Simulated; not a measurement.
# FeO3Ba, a composed functional: a self-consistent calculation at fixed positions

Program: an electronic-structure code (development build), plane waves with its own PAW datasets. The cell is strained, with displaced atoms. It was generated, and needn't be a real material.

## Input

Lengths are in Å, energies in eV and positions fractional. Keys for the starting density, mixing and convergence are left out.

```yaml
crystal:
  lattice:
    - [4.119856, 0.038814, 0.100226]
    - [0.038814, 4.086727, 0.036447]
    - [0.100226, 0.036447, 4.060351]
  atoms:
    - { symbol: Fe, position: [0.522654, 0.54443, 0.52536], spin: 4.0 }
    - { symbol: O, position: [0.485822, 0.460076, 0.021311] }
    - { symbol: O, position: [0.025513, 0.497277, 0.500122] }
    - { symbol: O, position: [0.499054, 0.971329, 0.522074] }
    - { symbol: Ba, position: [0.986567, 0.984701, 0.994039] }
kpoints:
  mp_grid: { grid: [3, 3, 3], shift: [0, 0, 0] }
magnetization:
  spin_polarized: true
scf:
  occupations: { method: gaussian, width: 0.0136 }
hamiltonian:
  pseudopotentials: { kind: paw }
  xc:
    exchange: pbe
    correlation: pbe
    exx: { coeff: 0.453, omega: 0.121 }
basis:
  ecutwfc: 420
```

## Result

The hybrid ran on the mesh above. Its free energy and density were then corrected to a 5×5×5 mesh, by adding the change that a PBE run showed between the two meshes.

- Free energy: -12139.6909 eV per cell, -2427.9382 eV per atom (its zero depends on the PAW datasets)
- Valence electrons: 44
- k-points at the start of the run: 14
- Spin: collinear
- Total spin moment of the cell: about 4.1 μB

Electrons near each atom are the smooth valence density's integral over a sphere (radii in Å: Fe 1.40, O 0.95, Ba 1.40). The spheres may overlap, only waves up to 11 Å⁻¹ are summed, and the values aren't ionic charges. The spin moments are the program's own, from other spheres that don't overlap.

| Atom | Electrons | Spin moment, μB |
|---|---|---|
| Fe 1 | 15.79 | 3.72 |
| O 2 | 5.64 | -0.12 |
| O 3 | 5.65 | -0.14 |
| O 4 | 5.72 | 0.01 |
| Ba 5 | 7.37 | 0.00 |

Long-wave Fourier components of the smooth valence density, as the integral over the cell of the density times exp(-iG·r), in electrons:

| h k l | d, Å | Re | Im |
|---|---|---|---|
| 1 0 0 | 4.116 | -12.4 | 0.91 |
| 0 1 0 | 4.086 | -12.0 | 3.60 |
| 0 0 1 | 4.056 | -12.4 | 2.24 |
| 1 0 1 | 2.962 | 9.26 | -2.53 |
| 1 1 0 | 2.926 | 8.49 | -2.62 |
| 0 1 1 | 2.904 | 8.54 | -4.87 |
| 1 -1 0 | 2.873 | 9.44 | 2.32 |
| 0 1 -1 | 2.854 | 9.88 | -4.10 |
| 1 0 -1 | 2.821 | 9.40 | 0.68 |
| 1 1 1 | 2.428 | 5.29 | 6.24 |
| 1 -1 1 | 2.369 | 3.17 | -2.66 |
| 1 1 -1 | 2.322 | 3.04 | 5.05 |
| 1 -1 -1 | 2.321 | 3.72 | -3.75 |
| 2 0 0 | 2.058 | 18.4 | -2.63 |

This state isn't known to be the ground state. The atoms' spin moments are those before the correction to the finer mesh. A hybrid can settle in a wrong state on a partly filled d or f shell, so these values are doubtful.
